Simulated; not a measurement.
# NaIr, PBE: a self-consistent calculation at fixed positions

Program: an electronic-structure code (development build), plane waves with its own PAW datasets. The cell is a known structure type with other elements put in, then strained and with its atoms displaced. It was generated, and needn't be a real material.

## Input

Lengths are in Å, energies in eV and positions fractional. Keys for the starting density, mixing and convergence are left out.

```yaml
crystal:
  lattice:
    - [3.264433, 0.005722, -0.004884]
    - [0.005722, 3.251753, -0.000326]
    - [-0.004884, -0.000326, 3.257044]
  atoms:
    - { symbol: Na, position: [0.396948, 0.492252, 0.510669] }
    - { symbol: Ir, position: [0.966554, 0.019221, 0.013297] }
kpoints:
  mp_grid: { grid: [6, 6, 6], shift: [0.5, 0.5, 0.0] }
magnetization:
  spin_polarized: false
scf:
  occupations: { method: fermi_dirac, width: 0.1157 }
  lower_state_search: "off"
hamiltonian:
  pseudopotentials: { kind: paw }
  xc: pbe
basis:
  ecutwfc: 420
```

## Result

- Free energy: -13419.3415 eV per cell, -6709.6707 eV per atom (its zero depends on the PAW datasets)
- Energy extrapolated to zero smearing: -13419.2805 eV per cell
- Valence electrons: 26
- k-points at the start of the run: 108
- Spin: not polarised

Electrons near each atom are the smooth valence density's integral over a sphere (radii in Å: Na 1.40, Ir 1.40). The spheres may overlap, only waves up to 11 Å⁻¹ are summed, and the values aren't ionic charges.

| Atom | Electrons |
|---|---|
| Na 1 | 8.75 |
| Ir 2 | 15.63 |

Long-wave Fourier components of the smooth valence density, as its integral over the cell times exp(-iG·r), in electrons:

| h k l | d, Å | Re | Im |
|---|---|---|---|
| 1 0 0 | 3.264 | 5.02 | -1.93 |
| 0 0 1 | 3.257 | 3.75 | -0.43 |
| 0 1 0 | 3.252 | 3.76 | -1.63 |
| 1 0 -1 | 2.309 | 11.3 | 5.91 |
| 1 1 0 | 2.308 | 11.7 | 4.38 |
| 1 0 1 | 2.302 | 12.0 | 4.10 |
| 0 1 -1 | 2.301 | 13.0 | 0.40 |
| 0 1 1 | 2.301 | 12.9 | -1.57 |
| 1 -1 0 | 2.300 | 11.6 | 5.63 |
| 1 1 -1 | 1.885 | 1.38 | -2.62 |
| 1 1 1 | 1.881 | 1.00 | -2.95 |
| 1 -1 -1 | 1.880 | 0.69 | -1.07 |
| 1 -1 1 | 1.877 | 0.57 | -1.32 |
| 2 0 0 | 1.632 | 4.56 | 5.74 |

This state isn't known to be the ground state.
